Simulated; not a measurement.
# Se2CeZn, r2SCAN +U: a self-consistent calculation at fixed positions

Program: an electronic-structure code (development build), plane waves with its own PAW datasets. The cell is a known structure type with other elements put in, then strained and with its atoms displaced. It was generated, and needn't be a real material.

## Input

Lengths are in Å, energies in eV and positions fractional. Keys for the starting density, mixing and convergence are left out.

```yaml
crystal:
  lattice:
    - [1.993188, 3.453969, -0.050425]
    - [-1.988373, 3.451189, -0.039679]
    - [-2.009291, 1.055967, 7.34904]
  atoms:
    - { symbol: Se, position: [0.231916, 0.536378, 0.702299] }
    - { symbol: Se, position: [0.767287, 0.471513, 0.292303] }
    - { symbol: Ce, position: [0.509915, 0.997175, 0.513169] }
    - { symbol: Zn, position: [0.998456, 0.002969, 0.000538] }
kpoints:
  mp_grid: { grid: [5, 6, 3], shift: [0.0, 0.5, 0.0] }
magnetization:
  spin_polarized: false
scf:
  occupations: { method: fermi_dirac }
hamiltonian:
  pseudopotentials: { kind: paw }
  xc: r2scan
  hubbard:
    projectors: all-electron-ortho-atomic
    sites: [{ species: Ce, l: f, u_eff: 4.2 }]
basis:
  ecutwfc: 500
```

## Result

- Free energy: -20873.6430 eV per cell, -5218.4107 eV per atom (its zero depends on the PAW datasets)
- Energy extrapolated to zero smearing: -20873.6071 eV per cell
- Valence electrons: 56
- k-points at the start of the run: 45
- Spin: not polarised

Electrons near each atom are the smooth valence density's integral over a sphere (radii in Å: Se 1.40, Ce 1.40, Zn 1.40). The spheres may overlap, only waves up to 11 Å⁻¹ are summed, and the values aren't ionic charges.

| Atom | Electrons |
|---|---|
| Se 1 | 15.31 |
| Se 2 | 15.17 |
| Ce 3 | 9.46 |
| Zn 4 | 10.84 |

Eigenvalues of the Hubbard occupation matrices (for one spin):

- Ce 3 4f: 0.00 0.01 0.01 0.01 0.04 0.04 0.31

Long-wave Fourier components of the smooth valence density, as its integral over the cell times exp(-iG·r), in electrons:

| h k l | d, Å | Re | Im |
|---|---|---|---|
| 0 0 1 | 7.357 | -7.04 | 0.61 |
| 0 0 2 | 3.678 | -5.33 | -1.76 |
| 1 1 0 | 3.424 | 5.75 | 0.13 |
| 0 1 1 | 3.401 | 5.46 | 0.13 |
| 1 0 0 | 3.401 | 6.23 | 0.42 |
| 1 0 -1 | 3.310 | -8.79 | 0.55 |
| 0 1 0 | 3.298 | -8.64 | 0.48 |
| 1 1 1 | 3.270 | -8.74 | -0.65 |
| 1 1 -1 | 2.961 | 32.9 | -0.68 |
| 0 1 2 | 2.913 | 32.6 | -0.64 |
| 1 0 1 | 2.903 | 32.2 | -0.16 |
| 1 0 -2 | 2.742 | 13.4 | -0.54 |
| 0 1 -1 | 2.728 | 13.9 | -0.89 |
| 1 1 2 | 2.686 | 13.7 | 0.74 |

This state isn't known to be the ground state.
